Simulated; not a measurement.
# Te4Sc12Os2, a composed functional: a self-consistent calculation at fixed positions

Program: an electronic-structure code (development build), plane waves with its own PAW datasets. The cell is a crystal's, with a point defect. It was generated, and needn't be a real material.

## Input

Lengths are in Å, energies in eV and positions fractional. Keys for the starting density, mixing and convergence are left out.

```yaml
crystal:
  lattice:
    - [7.425626, 0.067649, 0.104557]
    - [-3.654227, 6.818145, -0.154354]
    - [0.105942, -0.119427, 7.861771]
  atoms:
    - { symbol: Te, position: [0.3393, 0.668906, 0.003061] }
    - { symbol: Te, position: [0.334633, 0.671416, 0.512314] }
    - { symbol: Te, position: [0.673449, 0.330181, 0.996427] }
    - { symbol: Te, position: [0.663452, 0.335157, 0.496077] }
    - { symbol: Sc, position: [0.997726, 0.997814, 0.256615] }
    - { symbol: Os, position: [0.005838, 0.993521, 0.749727] }
    - { symbol: Sc, position: [0.607439, 0.001652, 0.248111] }
    - { symbol: Sc, position: [0.600169, 0.993068, 0.752899] }
    - { symbol: Sc, position: [0.377265, 0.384644, 0.253584] }
    - { symbol: Sc, position: [0.379272, 0.386049, 0.75009] }
    - { symbol: Sc, position: [0.002234, 0.608884, 0.251476] }
    - { symbol: Sc, position: [0.992985, 0.60241, 0.752784] }
    - { symbol: Sc, position: [0.237994, 0.996334, 0.998928] }
    - { symbol: Sc, position: [0.243397, 0.996997, 0.492028] }
    - { symbol: Sc, position: [0.766606, 0.757533, 0.993353] }
    - { symbol: Sc, position: [0.767682, 0.764899, 0.495719] }
    - { symbol: Os, position: [0.998653, 0.228703, 0.000432] }
    - { symbol: Sc, position: [0.997157, 0.234754, 0.496669] }
kpoints:
  mp_grid: { grid: [3, 3, 3], shift: [0.5, 0.0, 0.0] }
magnetization:
  spin_polarized: false
scf:
  occupations: { method: fermi_dirac }
  lower_state_search: "off"
hamiltonian:
  pseudopotentials: { kind: paw }
  xc: { exchange: r2scan, correlation: pbe }
basis:
  ecutwfc: 500
```

## Result

- Free energy: -76464.6091 eV per cell, -4248.0338 eV per atom (its zero depends on the PAW datasets)
- Energy extrapolated to zero smearing: -76464.3787 eV per cell
- Valence electrons: 228
- k-points at the start of the run: 14
- Spin: not polarised

Electrons near each atom are the smooth valence density's integral over a sphere (radii in Å: Te 1.40, Sc 1.40, Os 1.40). The spheres may overlap, only waves up to 11 Å⁻¹ are summed, and the values aren't ionic charges.

| Atom | Electrons |
|---|---|
| Te 1 | 14.28 |
| Te 2 | 14.32 |
| Te 3 | 14.27 |
| Te 4 | 14.31 |
| Sc 5 | 10.02 |
| Os 6 | 14.93 |
| Sc 7 | 9.43 |
| Sc 8 | 9.40 |
| Sc 9 | 9.41 |
| Sc 10 | 9.40 |
| Sc 11 | 9.44 |
| Sc 12 | 9.43 |
| Sc 13 | 9.64 |
| Sc 14 | 9.69 |
| Sc 15 | 9.61 |
| Sc 16 | 9.66 |
| Os 17 | 14.61 |
| Sc 18 | 9.63 |

Long-wave Fourier components of the smooth valence density, as its integral over the cell times exp(-iG·r), in electrons:

| h k l | d, Å | Re | Im |
|---|---|---|---|
| 0 0 1 | 7.857 | 4.49 | 4.88 |
| 0 1 0 | 6.849 | 9.70 | -3.57 |
| 1 0 0 | 6.577 | 12.8 | -1.07 |
| 1 -1 0 | 6.477 | 7.22 | 3.50 |
| 0 1 -1 | 5.242 | 2.25 | -7.50 |
| 1 -1 1 | 5.096 | -0.02 | 9.00 |
| 0 1 1 | 5.087 | -1.19 | -1.07 |
| 1 0 1 | 5.068 | 4.97 | 4.12 |
| 1 0 -1 | 5.018 | 3.96 | -2.46 |
| 1 -1 -1 | 4.905 | -0.62 | 0.91 |
| 0 0 2 | 3.928 | 29.9 | 2.50 |
| 1 1 0 | 3.921 | 30.3 | 1.24 |
| 1 -2 0 | 3.858 | 26.3 | 6.20 |
| 2 -1 0 | 3.711 | 33.6 | -5.24 |

This state isn't known to be the ground state.
